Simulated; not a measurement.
# Mn2O6Ca2, LDA +U: a self-consistent calculation at fixed positions

Program: an electronic-structure code (development build), plane waves with its own PAW datasets. The cell is a known structure type with other elements put in, at an estimated volume. It was generated, and needn't be a real material.

## Input

Lengths are in Å, energies in eV and positions fractional. Keys for the starting density, mixing and convergence are left out.

```yaml
crystal:
  lattice:
    - [3.89187972, 0.0, 0.0]
    - [0.0, 3.89187972, 0.0]
    - [0.0, 0.0, 7.78375945]
  atoms:
    - { symbol: Mn, position: [0.0, 0.0, 0.0], spin: 3.0 }
    - { symbol: Mn, position: [0.0, 0.0, 0.5], spin: -3.0 }
    - { symbol: O, position: [0.5, 0.0, 0.0] }
    - { symbol: O, position: [0.5, 0.0, 0.5] }
    - { symbol: O, position: [0.0, 0.5, 0.0] }
    - { symbol: O, position: [0.0, 0.5, 0.5] }
    - { symbol: O, position: [0.0, 0.0, 0.25] }
    - { symbol: O, position: [0.0, 0.0, 0.75] }
    - { symbol: Ca, position: [0.5, 0.5, 0.25] }
    - { symbol: Ca, position: [0.5, 0.5, 0.75] }
kpoints:
  mp_grid: { grid: [5, 5, 3], shift: [0.0, 0.0, 0.5] }
magnetization:
  spin_polarized: true
scf:
  occupations: { method: fermi_dirac }
hamiltonian:
  pseudopotentials: { kind: paw }
  xc: lda
  hubbard:
    projectors: all-electron-ortho-atomic
    sites: [{ species: Mn, l: d, u_eff: 4.1 }]
basis:
  ecutwfc: 420
```

## Result

- Free energy: -14560.2797 eV per cell, -1456.0280 eV per atom (its zero depends on the PAW datasets)
- Energy extrapolated to zero smearing: -14560.2042 eV per cell
- Valence electrons: 86
- k-points at the start of the run: 12
- Spin: collinear
- Total spin moment of the cell: about 0.0 μB

Electrons near each atom are the smooth valence density's integral over a sphere (radii in Å: Mn 1.40, O 0.95, Ca 1.40). The spheres may overlap, only waves up to 11 Å⁻¹ are summed, and the values aren't ionic charges. The spin moments are the program's own, from other spheres that don't overlap.

| Atom | Electrons | Spin moment, μB |
|---|---|---|
| Mn 1 | 15.35 | 2.98 |
| Mn 2 | 15.35 | -2.98 |
| O 3 | 5.62 | -0.03 |
| O 4 | 5.62 | 0.03 |
| O 5 | 5.62 | -0.03 |
| O 6 | 5.62 | 0.03 |
| O 7 | 5.62 | 0.00 |
| O 8 | 5.62 | 0.00 |
| Ca 9 | 8.33 | 0.00 |
| Ca 10 | 8.33 | 0.00 |

Long-wave Fourier components of the smooth valence density, as its integral over the cell times exp(-iG·r), in electrons:

| h k l | d, Å | Re | Im |
|---|---|---|---|
| 0 0 2 | 3.892 | 19.9 | 0.00 |
| 0 1 0 | 3.892 | 19.9 | 0.00 |
| 1 0 0 | 3.892 | 19.9 | 0.00 |
| 0 1 2 | 2.752 | 21.1 | 0.00 |
| 0 1 -2 | 2.752 | 21.1 | 0.00 |
| 1 0 2 | 2.752 | 21.1 | 0.00 |
| 1 0 -2 | 2.752 | 21.1 | 0.00 |
| 1 1 0 | 2.752 | 21.1 | 0.00 |
| 1 -1 0 | 2.752 | 21.1 | 0.00 |
| 1 1 2 | 2.247 | -12.5 | 0.00 |
| 1 1 -2 | 2.247 | -12.5 | 0.00 |
| 1 -1 2 | 2.247 | -12.5 | 0.00 |
| 1 -1 -2 | 2.247 | -12.5 | 0.00 |
| 0 0 4 | 1.946 | 38.5 | 0.00 |

This state isn't known to be the ground state.
